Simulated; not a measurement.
# TiRb2Br6, r2SCAN: a self-consistent calculation at fixed positions

Program: an electronic-structure code (development build), plane waves with its own PAW datasets. The cell is a known structure type with other elements put in, at an estimated volume. It was generated, and needn't be a real material.

## Input

Lengths are in Å, energies in eV and positions fractional. Keys for the starting density, mixing and convergence are left out.

```yaml
crystal:
  lattice:
    - [0.0, 5.181161, 5.181161]
    - [5.181161, 0.0, 5.181161]
    - [5.181161, 5.181161, 0.0]
  atoms:
    - { symbol: Ti, position: [0.0, 0.0, 0.0] }
    - { symbol: Rb, position: [0.25, 0.25, 0.25] }
    - { symbol: Rb, position: [0.75, 0.75, 0.75] }
    - { symbol: Br, position: [0.765, 0.235, 0.235] }
    - { symbol: Br, position: [0.235, 0.765, 0.235] }
    - { symbol: Br, position: [0.235, 0.765, 0.765] }
    - { symbol: Br, position: [0.765, 0.235, 0.765] }
    - { symbol: Br, position: [0.235, 0.235, 0.765] }
    - { symbol: Br, position: [0.765, 0.765, 0.235] }
kpoints:
  mp_grid: { grid: [3, 3, 3], shift: [0.0, 0.0, 0.0] }
magnetization:
  spin_polarized: false
scf:
  occupations: { method: gaussian, width: 0.0179 }
  lower_state_search: "off"
hamiltonian:
  pseudopotentials: { kind: paw }
  xc: r2scan
basis:
  ecutwfc: 500
```

## Result

- Free energy: -25832.6512 eV per cell, -2870.2946 eV per atom (its zero depends on the PAW datasets)
- Energy extrapolated to zero smearing: -25832.6512 eV per cell
- Valence electrons: 72
- k-points at the start of the run: 4
- Spin: not polarised

Electrons near each atom are the smooth valence density's integral over a sphere (radii in Å: Ti 1.40, Rb 1.40, Br 1.40). The spheres may overlap, only waves up to 11 Å⁻¹ are summed, and the values aren't ionic charges.

| Atom | Electrons |
|---|---|
| Ti 1 | 11.09 |
| Rb 2 | 7.45 |
| Rb 3 | 7.45 |
| Br 4 | 6.17 |
| Br 5 | 6.17 |
| Br 6 | 6.17 |
| Br 7 | 6.17 |
| Br 8 | 6.17 |
| Br 9 | 6.17 |

Long-wave Fourier components of the smooth valence density, as its integral over the cell times exp(-iG·r), in electrons:

| h k l | d, Å | Re | Im |
|---|---|---|---|
| 0 1 0 | 5.983 | 13.3 | 0.00 |
| 1 0 0 | 5.983 | 13.3 | 0.00 |
| 1 1 1 | 5.983 | 13.3 | 0.00 |
| 0 0 1 | 5.983 | 13.3 | 0.00 |
| 0 1 1 | 5.181 | 7.20 | 0.00 |
| 1 0 1 | 5.181 | 7.20 | 0.00 |
| 1 1 0 | 5.181 | 7.20 | 0.00 |
| 1 -1 0 | 3.664 | 10.9 | 0.00 |
| 1 2 1 | 3.664 | 10.9 | 0.00 |
| 2 1 1 | 3.664 | 10.9 | 0.00 |
| 0 1 -1 | 3.664 | 10.9 | 0.00 |
| 1 0 -1 | 3.664 | 10.9 | 0.00 |
| 1 1 2 | 3.664 | 10.9 | 0.00 |
| 0 2 1 | 3.124 | 6.77 | 0.00 |

This state isn't known to be the ground state.
